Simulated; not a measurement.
# C2H4Cl2F2, r2SCAN: a self-consistent calculation at fixed positions

Program: an electronic-structure code (development build), plane waves with its own PAW datasets. The cell matches entry 2013049 of the Crystallography Open Database, at 1.006 times its volume per atom.

## Input

Lengths are in Å, energies in eV and positions fractional. Keys for the starting density, mixing and convergence are left out.

```yaml
crystal:
  lattice:
    - [6.781568, 0.0, 0.0]
    - [0.0, 4.156261, 0.0]
    - [-1.571757, 0.0, 4.779134]
  atoms:
    - { symbol: C, position: [0.1916, 0.8602, 0.3506] }
    - { symbol: C, position: [0.8084, 0.3602, 0.6494] }
    - { symbol: H, position: [0.15, 0.6089, 0.292] }
    - { symbol: H, position: [0.85, 0.1089, 0.708] }
    - { symbol: H, position: [0.265, 0.894, 0.572] }
    - { symbol: H, position: [0.735, 0.394, 0.428] }
    - { symbol: Cl, position: [0.3661, 0.9939, 0.1699] }
    - { symbol: Cl, position: [0.6339, 0.4939, 0.8301] }
    - { symbol: F, position: [0.014, 0.0425, 0.2628] }
    - { symbol: F, position: [0.986, 0.5425, 0.7372] }
kpoints:
  mp_grid: { grid: [3, 4, 4], shift: [0.0, 0.0, 0.5] }
magnetization:
  spin_polarized: false
scf:
  occupations: { method: fermi_dirac }
  lower_state_search: "off"
hamiltonian:
  pseudopotentials: { kind: paw }
  xc: r2scan
basis:
  ecutwfc: 500
```

## Result

- Free energy: -4354.5460 eV per cell, -435.4546 eV per atom (its zero depends on the PAW datasets)
- Energy extrapolated to zero smearing: -4354.5460 eV per cell
- Valence electrons: 40
- k-points at the start of the run: 18
- Spin: not polarised

Electrons near each atom are the smooth valence density's integral over a sphere (radii in Å: C 1.06, H 0.66, Cl 1.28, F 0.96). The spheres may overlap, only waves up to 11 Å⁻¹ are summed, and the values aren't ionic charges.

| Atom | Electrons |
|---|---|
| C 1 | 4.71 |
| C 2 | 4.71 |
| H 3 | 0.87 |
| H 4 | 0.87 |
| H 5 | 0.90 |
| H 6 | 0.90 |
| Cl 7 | 6.34 |
| Cl 8 | 6.34 |
| F 9 | 6.85 |
| F 10 | 6.85 |

Long-wave Fourier components of the smooth valence density, as its integral over the cell times exp(-iG·r), in electrons:

| h k l | d, Å | Re | Im |
|---|---|---|---|
| 1 0 0 | 6.442 | 8.51 | 0.00 |
| 0 0 1 | 4.779 | -1.44 | 0.00 |
| 1 0 -1 | 4.584 | 7.26 | 0.00 |
| 1 1 0 | 3.493 | 5.25 | -10.3 |
| 1 -1 0 | 3.493 | -5.25 | -10.3 |
| 1 0 1 | 3.368 | -14.9 | 0.00 |
| 2 0 0 | 3.221 | 4.84 | 0.00 |
| 2 0 -1 | 3.169 | 1.04 | 0.00 |
| 0 1 1 | 3.136 | 0.68 | -17.9 |
| 0 1 -1 | 3.136 | -0.68 | 17.9 |
| 1 1 -1 | 3.079 | -1.24 | 6.32 |
| 1 -1 -1 | 3.079 | 1.24 | 6.32 |
| 1 1 1 | 2.617 | -3.88 | -6.46 |
| 1 -1 1 | 2.617 | 3.88 | -6.46 |

This state isn't known to be the ground state.
